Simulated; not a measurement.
# Nd4Ni3O8, PBEsol: a self-consistent calculation at fixed positions

Program: an electronic-structure code (development build), plane waves with its own PAW datasets. The cell is strained, with displaced atoms. It was generated, and needn't be a real material.

## Input

Lengths are in Å, energies in eV and positions fractional. Keys for the starting density, mixing and convergence are left out.

```yaml
crystal:
  lattice:
    - [-0.008133, 3.995059, -0.031122]
    - [3.95699, -0.008133, 0.00367]
    - [1.962575, 2.093997, -12.97634]
  atoms:
    - { symbol: Nd, position: [0.42103, 0.450663, 0.125098] }
    - { symbol: Nd, position: [0.581869, 0.549707, 0.868099] }
    - { symbol: Nd, position: [0.329627, 0.276713, 0.405927] }
    - { symbol: Nd, position: [0.719629, 0.675191, 0.605033] }
    - { symbol: Ni, position: [0.024574, 0.989135, 0.003213] }
    - { symbol: Ni, position: [0.112258, 0.151973, 0.761098] }
    - { symbol: Ni, position: [0.885655, 0.868584, 0.268043] }
    - { symbol: O, position: [0.477511, 0.999321, 0.002802] }
    - { symbol: O, position: [0.978463, 0.513168, 0.003961] }
    - { symbol: O, position: [0.629172, 0.116207, 0.759944] }
    - { symbol: O, position: [0.146392, 0.597961, 0.755578] }
    - { symbol: O, position: [0.378728, 0.853, 0.253938] }
    - { symbol: O, position: [0.838997, 0.346527, 0.256717] }
    - { symbol: O, position: [0.736653, 0.214523, 0.492929] }
    - { symbol: O, position: [0.222321, 0.740479, 0.506566] }
kpoints:
  mp_grid: { grid: [5, 5, 2], shift: [0.0, 0.5, 0.5] }
magnetization:
  spin_polarized: false
scf:
  occupations: { method: fermi_dirac, width: 0.0139 }
  lower_state_search: "off"
hamiltonian:
  pseudopotentials: { kind: paw }
  xc: pbesol
basis:
  ecutwfc: 420
```

## Result

- Free energy: -50851.3805 eV per cell, -3390.0920 eV per atom (its zero depends on the PAW datasets)
- Energy extrapolated to zero smearing: -50851.3441 eV per cell
- Valence electrons: 158
- k-points at the start of the run: 25
- Spin: not polarised

Electrons near each atom are the smooth valence density's integral over a sphere (radii in Å: Nd 1.40, Ni 1.38, O 0.95). The spheres may overlap, only waves up to 11 Å⁻¹ are summed, and the values aren't ionic charges.

| Atom | Electrons |
|---|---|
| Nd 1 | 11.48 |
| Nd 2 | 11.56 |
| Nd 3 | 11.59 |
| Nd 4 | 11.53 |
| Ni 5 | 18.15 |
| Ni 6 | 18.22 |
| Ni 7 | 17.90 |
| O 8 | 5.65 |
| O 9 | 5.63 |
| O 10 | 5.63 |
| O 11 | 5.67 |
| O 12 | 5.59 |
| O 13 | 5.60 |
| O 14 | 5.65 |
| O 15 | 5.65 |

Long-wave Fourier components of the smooth valence density, as its integral over the cell times exp(-iG·r), in electrons:

| h k l | d, Å | Re | Im |
|---|---|---|---|
| 0 0 1 | 12.961 | 13.9 | 0.56 |
| 0 0 2 | 6.481 | -9.88 | 6.35 |
| 0 0 3 | 4.321 | 8.39 | -3.61 |
| 1 0 1 | 3.957 | 13.8 | -3.05 |
| 1 0 0 | 3.939 | 15.9 | -0.64 |
| 0 1 0 | 3.913 | 12.8 | -1.01 |
| 0 1 1 | 3.911 | 16.7 | -4.05 |
| 1 0 2 | 3.648 | -2.51 | -2.59 |
| 1 0 -1 | 3.605 | 1.90 | -6.00 |
| 0 1 -1 | 3.600 | -3.37 | 4.04 |
| 0 1 2 | 3.595 | 6.68 | 7.40 |
| 0 0 4 | 3.240 | 51.3 | -14.6 |
| 1 0 3 | 3.188 | -11.3 | 4.76 |
| 0 1 -2 | 3.148 | -11.5 | -2.96 |

This state isn't known to be the ground state.
